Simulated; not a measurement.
# F6Be3, PBE: a self-consistent calculation at fixed positions

Program: an electronic-structure code (development build), plane waves with its own PAW datasets. The cell is strained, with displaced atoms. It was generated, and needn't be a real material.

## Input

Lengths are in Å, energies in eV and positions fractional. Keys for the starting density, mixing and convergence are left out.

```yaml
crystal:
  lattice:
    - [2.391221, 4.081956, -0.072241]
    - [-2.368551, 4.068867, 0.008838]
    - [-0.088753, -0.04007, 5.335582]
  atoms:
    - { symbol: F, position: [0.398527, 0.853158, 0.212488] }
    - { symbol: F, position: [0.746628, 0.399667, 0.560599] }
    - { symbol: F, position: [0.856075, 0.735167, 0.863123] }
    - { symbol: F, position: [0.287904, 0.147745, 0.791329] }
    - { symbol: F, position: [0.140988, 0.593561, 0.464638] }
    - { symbol: F, position: [0.600359, 0.253443, 0.128455] }
    - { symbol: Be, position: [0.477482, 0.504658, 0.310459] }
    - { symbol: Be, position: [0.004415, 0.481315, 0.652862] }
    - { symbol: Be, position: [0.516537, 0.004596, 0.991147] }
kpoints:
  mp_grid: { grid: [5, 5, 4], shift: [0.0, 0.5, 0.5] }
magnetization:
  spin_polarized: false
scf:
  occupations: { method: fermi_dirac }
  lower_state_search: "off"
hamiltonian:
  pseudopotentials: { kind: paw }
  xc: pbe
basis:
  ecutwfc: 420
```

## Result

- Free energy: -5140.4194 eV per cell, -571.1577 eV per atom (its zero depends on the PAW datasets)
- Energy extrapolated to zero smearing: -5140.4194 eV per cell
- Valence electrons: 48
- k-points at the start of the run: 50
- Spin: not polarised

Electrons near each atom are the smooth valence density's integral over a sphere (radii in Å: F 0.96, Be 1.31). The spheres may overlap, only waves up to 11 Å⁻¹ are summed, and the values aren't ionic charges.

| Atom | Electrons |
|---|---|
| F 1 | 6.80 |
| F 2 | 6.80 |
| F 3 | 6.81 |
| F 4 | 6.86 |
| F 5 | 6.83 |
| F 6 | 6.85 |
| Be 7 | 5.17 |
| Be 8 | 6.19 |
| Be 9 | 5.71 |

Long-wave Fourier components of the smooth valence density, as its integral over the cell times exp(-iG·r), in electrons:

| h k l | d, Å | Re | Im |
|---|---|---|---|
| 0 0 1 | 5.333 | -0.43 | 1.20 |
| 1 0 0 | 4.118 | -4.56 | 0.18 |
| 0 1 0 | 4.100 | -4.20 | -0.33 |
| 1 1 0 | 4.075 | -4.84 | 0.98 |
| 1 0 -1 | 3.319 | -4.35 | -7.19 |
| 0 1 1 | 3.284 | 13.7 | -1.25 |
| 1 1 -1 | 3.262 | -5.76 | 12.7 |
| 0 1 -1 | 3.217 | 8.72 | 0.65 |
| 1 1 1 | 3.215 | -4.59 | -8.65 |
| 1 0 1 | 3.203 | -8.37 | 11.2 |
| 0 0 2 | 2.666 | -1.69 | -1.21 |
| 1 -1 0 | 2.379 | -8.22 | -11.9 |
| 2 1 0 | 2.364 | -5.63 | 11.7 |
| 1 2 0 | 2.354 | -5.67 | -10.4 |

This state isn't known to be the ground state.
